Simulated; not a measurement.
# Pb4O2F2Cl2, PBE: a self-consistent calculation at fixed positions

Program: an electronic-structure code (development build), plane waves with its own PAW datasets. The cell is disordered. It was generated, and needn't be a real material.

## Input

Lengths are in Å, energies in eV and positions fractional. Keys for the starting density, mixing and convergence are left out.

```yaml
crystal:
  lattice:
    - [5.560281, -0.619469, 0.126546]
    - [0.416723, 6.738957, 0.70247]
    - [-0.397446, 0.377486, 5.704708]
  atoms:
    - { symbol: Pb, position: [0.101772, 0.737665, 0.619395] }
    - { symbol: Pb, position: [0.603153, 0.530224, 0.853787] }
    - { symbol: Pb, position: [0.216584, 0.145772, 0.84993] }
    - { symbol: Pb, position: [0.117681, 0.491551, 0.172267] }
    - { symbol: O, position: [0.991865, 0.117649, 0.406903] }
    - { symbol: O, position: [0.479551, 0.329924, 0.477914] }
    - { symbol: F, position: [0.84737, 0.322646, 0.592374] }
    - { symbol: F, position: [0.379701, 0.91684, 0.24792] }
    - { symbol: Cl, position: [0.654106, 0.658347, 0.330805] }
    - { symbol: Cl, position: [0.729171, 0.107762, 0.057141] }
kpoints:
  mp_grid: { grid: [3, 3, 3], shift: [0.5, 0.5, 0.0] }
magnetization:
  spin_polarized: false
scf:
  occupations: { method: fermi_dirac }
  lower_state_search: "off"
hamiltonian:
  pseudopotentials: { kind: paw }
  xc: pbe
total_charge: 2
basis:
  ecutwfc: 420
```

## Result

- Free energy: -52541.2458 eV per cell, -5254.1246 eV per atom (its zero depends on the PAW datasets)
- Energy extrapolated to zero smearing: -52541.0877 eV per cell
- Valence electrons: 94
- k-points at the start of the run: 14
- Spin: not polarised

Electrons near each atom are the smooth valence density's integral over a sphere (radii in Å: Pb 1.40, O 0.95, F 0.96, Cl 1.28). The spheres may overlap, only waves up to 11 Å⁻¹ are summed, and the values aren't ionic charges.

| Atom | Electrons |
|---|---|
| Pb 1 | 11.70 |
| Pb 2 | 11.74 |
| Pb 3 | 11.67 |
| Pb 4 | 11.71 |
| O 5 | 5.19 |
| O 6 | 5.21 |
| F 7 | 6.51 |
| F 8 | 6.53 |
| Cl 9 | 6.00 |
| Cl 10 | 5.95 |

Long-wave Fourier components of the smooth valence density, as its integral over the cell times exp(-iG·r), in electrons:

| h k l | d, Å | Re | Im |
|---|---|---|---|
| 0 1 0 | 6.691 | -11.3 | -6.31 |
| 0 0 1 | 5.647 | -2.56 | 1.79 |
| 1 0 0 | 5.584 | 5.58 | -7.51 |
| 0 1 1 | 4.708 | 4.15 | -6.50 |
| 1 -1 0 | 4.370 | 0.10 | -6.46 |
| 1 1 0 | 4.209 | 5.50 | -10.3 |
| 1 0 -1 | 4.067 | -6.40 | -3.71 |
| 0 1 -1 | 4.007 | -3.75 | -0.54 |
| 1 0 1 | 3.881 | -7.83 | -0.57 |
| 1 -1 -1 | 3.722 | -12.0 | -5.66 |
| 1 1 1 | 3.488 | -6.40 | 7.65 |
| 0 2 0 | 3.346 | 2.26 | -10.2 |
| 1 1 -1 | 3.272 | -13.9 | -12.8 |
| 1 -1 1 | 3.240 | 19.6 | 16.4 |

This state isn't known to be the ground state.
